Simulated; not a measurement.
# In2TeCl6, PBE: a self-consistent calculation at fixed positions

Program: an electronic-structure code (development build), plane waves with its own PAW datasets. The cell is a known structure type with other elements put in, then strained and with its atoms displaced. It was generated, and needn't be a real material.

## Input

Lengths are in Å, energies in eV and positions fractional. Keys for the starting density, mixing and convergence are left out.

```yaml
crystal:
  lattice:
    - [-0.010991, 5.004619, 5.121452]
    - [5.052559, -0.011232, 5.121693]
    - [5.093768, 5.046069, -0.052441]
  atoms:
    - { symbol: In, position: [0.256262, 0.25746, 0.254427] }
    - { symbol: In, position: [0.770679, 0.768562, 0.728748] }
    - { symbol: Te, position: [0.984624, 0.020208, 0.004946] }
    - { symbol: Cl, position: [0.730751, 0.286851, 0.214821] }
    - { symbol: Cl, position: [0.253818, 0.704745, 0.276421] }
    - { symbol: Cl, position: [0.272455, 0.771703, 0.739636] }
    - { symbol: Cl, position: [0.770242, 0.22412, 0.762753] }
    - { symbol: Cl, position: [0.254084, 0.255954, 0.749628] }
    - { symbol: Cl, position: [0.727437, 0.752213, 0.227904] }
kpoints:
  mp_grid: { grid: [3, 3, 3], shift: [0.0, 0.0, 0.0] }
magnetization:
  spin_polarized: false
scf:
  occupations: { method: fermi_dirac }
  lower_state_search: "off"
hamiltonian:
  pseudopotentials: { kind: paw }
  xc: pbe
basis:
  ecutwfc: 420
```

## Result

- Free energy: -24658.5631 eV per cell, -2739.8403 eV per atom (its zero depends on the PAW datasets)
- Energy extrapolated to zero smearing: -24658.5631 eV per cell
- Valence electrons: 84
- k-points at the start of the run: 14
- Spin: not polarised

Electrons near each atom are the smooth valence density's integral over a sphere (radii in Å: In 1.40, Te 1.40, Cl 1.28). The spheres may overlap, only waves up to 11 Å⁻¹ are summed, and the values aren't ionic charges.

| Atom | Electrons |
|---|---|
| In 1 | 11.16 |
| In 2 | 11.16 |
| Te 3 | 13.90 |
| Cl 4 | 6.20 |
| Cl 5 | 6.15 |
| Cl 6 | 6.16 |
| Cl 7 | 6.26 |
| Cl 8 | 6.15 |
| Cl 9 | 6.13 |

Long-wave Fourier components of the smooth valence density, as its integral over the cell times exp(-iG·r), in electrons:

| h k l | d, Å | Re | Im |
|---|---|---|---|
| 0 0 1 | 5.924 | 12.8 | -0.32 |
| 0 1 0 | 5.860 | 12.5 | -1.56 |
| 1 0 0 | 5.859 | 12.3 | 0.92 |
| 1 1 1 | 5.843 | 14.1 | -1.09 |
| 1 1 0 | 5.147 | 3.06 | 2.16 |
| 0 1 1 | 5.078 | 2.91 | 0.66 |
| 1 0 1 | 5.031 | 2.77 | 6.47 |
| 1 0 -1 | 3.634 | 18.7 | 0.90 |
| 0 1 -1 | 3.616 | 18.8 | -8.23 |
| 1 2 1 | 3.597 | 18.5 | -1.83 |
| 1 1 2 | 3.585 | 18.8 | -0.46 |
| 2 1 1 | 3.579 | 18.6 | -4.43 |
| 1 -1 0 | 3.563 | 19.2 | 4.08 |
| 1 1 -1 | 3.113 | 11.0 | -0.80 |

This state isn't known to be the ground state.
